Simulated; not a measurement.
# TlTb, PBE: a self-consistent calculation at fixed positions

Program: an electronic-structure code (development build), plane waves with its own PAW datasets. The cell is a known structure type with other elements put in, at an estimated volume. It was generated, and needn't be a real material.

## Input

Lengths are in Å, energies in eV and positions fractional. Keys for the starting density, mixing and convergence are left out.

```yaml
crystal:
  lattice:
    - [3.900702, 0.0, 0.0]
    - [0.0, 3.900702, 0.0]
    - [0.0, 0.0, 3.900702]
  atoms:
    - { symbol: Tl, position: [0.0, 0.0, 0.0] }
    - { symbol: Tb, position: [0.5, 0.5, 0.5] }
kpoints:
  mp_grid: { grid: [5, 5, 5], shift: [0.5, 0.5, 0.5] }
magnetization:
  spin_polarized: false
scf:
  occupations: { method: fermi_dirac }
  lower_state_search: "off"
hamiltonian:
  pseudopotentials: { kind: paw }
  xc: pbe
basis:
  ecutwfc: 420
```

## Result

- Free energy: -21383.8423 eV per cell, -10691.9211 eV per atom (its zero depends on the PAW datasets)
- Energy extrapolated to zero smearing: -21383.4236 eV per cell
- Valence electrons: 32
- k-points at the start of the run: 10
- Spin: not polarised

Electrons near each atom are the smooth valence density's integral over a sphere (radii in Å: Tl 1.40, Tb 1.40). The spheres may overlap, only waves up to 11 Å⁻¹ are summed, and the values aren't ionic charges.

| Atom | Electrons |
|---|---|
| Tl 1 | 11.36 |
| Tb 2 | 16.82 |

Long-wave Fourier components of the smooth valence density, as its integral over the cell times exp(-iG·r), in electrons:

| h k l | d, Å | Re | Im |
|---|---|---|---|
| 0 0 1 | 3.901 | -4.97 | 0.00 |
| 0 1 0 | 3.901 | -4.97 | 0.00 |
| 1 0 0 | 3.901 | -4.97 | 0.00 |
| 0 1 1 | 2.758 | 17.1 | 0.00 |
| 0 1 -1 | 2.758 | 17.1 | 0.00 |
| 1 0 1 | 2.758 | 17.1 | 0.00 |
| 1 0 -1 | 2.758 | 17.1 | 0.00 |
| 1 1 0 | 2.758 | 17.1 | 0.00 |
| 1 -1 0 | 2.758 | 17.1 | 0.00 |
| 1 1 1 | 2.252 | -4.47 | 0.00 |
| 1 1 -1 | 2.252 | -4.47 | 0.00 |
| 1 -1 1 | 2.252 | -4.47 | 0.00 |
| 1 -1 -1 | 2.252 | -4.47 | 0.00 |
| 0 0 2 | 1.950 | 11.1 | 0.00 |

This state isn't known to be the ground state.
